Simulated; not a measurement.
# O6Ba2MoRu, r2SCAN: a self-consistent calculation at fixed positions

Program: an electronic-structure code (development build), plane waves with its own PAW datasets. The cell is a known structure type with other elements put in, then strained and with its atoms displaced. It was generated, and needn't be a real material.

## Input

Lengths are in Å, energies in eV and positions fractional. Keys for the starting density, mixing and convergence are left out.

```yaml
crystal:
  lattice:
    - [0.022774, 4.183301, 4.138198]
    - [4.191421, -0.007518, 4.16849]
    - [4.147787, 4.169958, 0.036116]
  atoms:
    - { symbol: O, position: [0.747618, 0.238469, 0.273377] }
    - { symbol: O, position: [0.276304, 0.733013, 0.247835] }
    - { symbol: O, position: [0.273436, 0.727566, 0.741047] }
    - { symbol: O, position: [0.737613, 0.257447, 0.738236] }
    - { symbol: O, position: [0.271993, 0.267365, 0.732981] }
    - { symbol: O, position: [0.733564, 0.733853, 0.271653] }
    - { symbol: Ba, position: [0.249746, 0.246111, 0.244688] }
    - { symbol: Ba, position: [0.750837, 0.738223, 0.761263] }
    - { symbol: Mo, position: [0.491908, 0.518118, 0.505375] }
    - { symbol: Ru, position: [0.010414, 0.000605, 0.999478] }
kpoints:
  mp_grid: { grid: [4, 4, 4], shift: [0.5, 0.0, 0.5] }
magnetization:
  spin_polarized: false
scf:
  occupations: { method: fermi_dirac, width: 0.0663 }
  lower_state_search: "off"
hamiltonian:
  pseudopotentials: { kind: paw }
  xc: r2scan
basis:
  ecutwfc: 500
```

## Result

- Free energy: -26206.4082 eV per cell, -2620.6408 eV per atom (its zero depends on the PAW datasets)
- Energy extrapolated to zero smearing: -26206.4077 eV per cell
- Valence electrons: 86
- k-points at the start of the run: 32
- Spin: not polarised

Electrons near each atom are the smooth valence density's integral over a sphere (radii in Å: O 0.95, Ba 1.40, Mo 1.40, Ru 1.40). The spheres may overlap, only waves up to 11 Å⁻¹ are summed, and the values aren't ionic charges.

| Atom | Electrons |
|---|---|
| O 1 | 5.66 |
| O 2 | 5.70 |
| O 3 | 5.75 |
| O 4 | 5.68 |
| O 5 | 5.71 |
| O 6 | 5.72 |
| Ba 7 | 7.35 |
| Ba 8 | 7.35 |
| Mo 9 | 13.42 |
| Ru 10 | 14.89 |

Long-wave Fourier components of the smooth valence density, as its integral over the cell times exp(-iG·r), in electrons:

| h k l | d, Å | Re | Im |
|---|---|---|---|
| 0 1 0 | 4.832 | -0.31 | 0.94 |
| 1 1 1 | 4.821 | -0.64 | 0.10 |
| 1 0 0 | 4.785 | -1.21 | -1.14 |
| 0 0 1 | 4.765 | 0.17 | 0.40 |
| 1 0 1 | 4.180 | 21.3 | -1.87 |
| 0 1 1 | 4.158 | 21.2 | -1.82 |
| 1 1 0 | 4.135 | 21.5 | -1.45 |
| 1 2 1 | 2.956 | 14.5 | -1.73 |
| 1 -1 0 | 2.955 | 14.7 | 2.36 |
| 2 1 1 | 2.942 | 14.6 | -1.45 |
| 1 1 2 | 2.941 | 14.4 | -2.15 |
| 0 1 -1 | 2.938 | 14.4 | 1.17 |
| 1 0 -1 | 2.909 | 14.4 | -0.49 |
| 1 -1 1 | 2.523 | 3.19 | -1.34 |

This state isn't known to be the ground state.
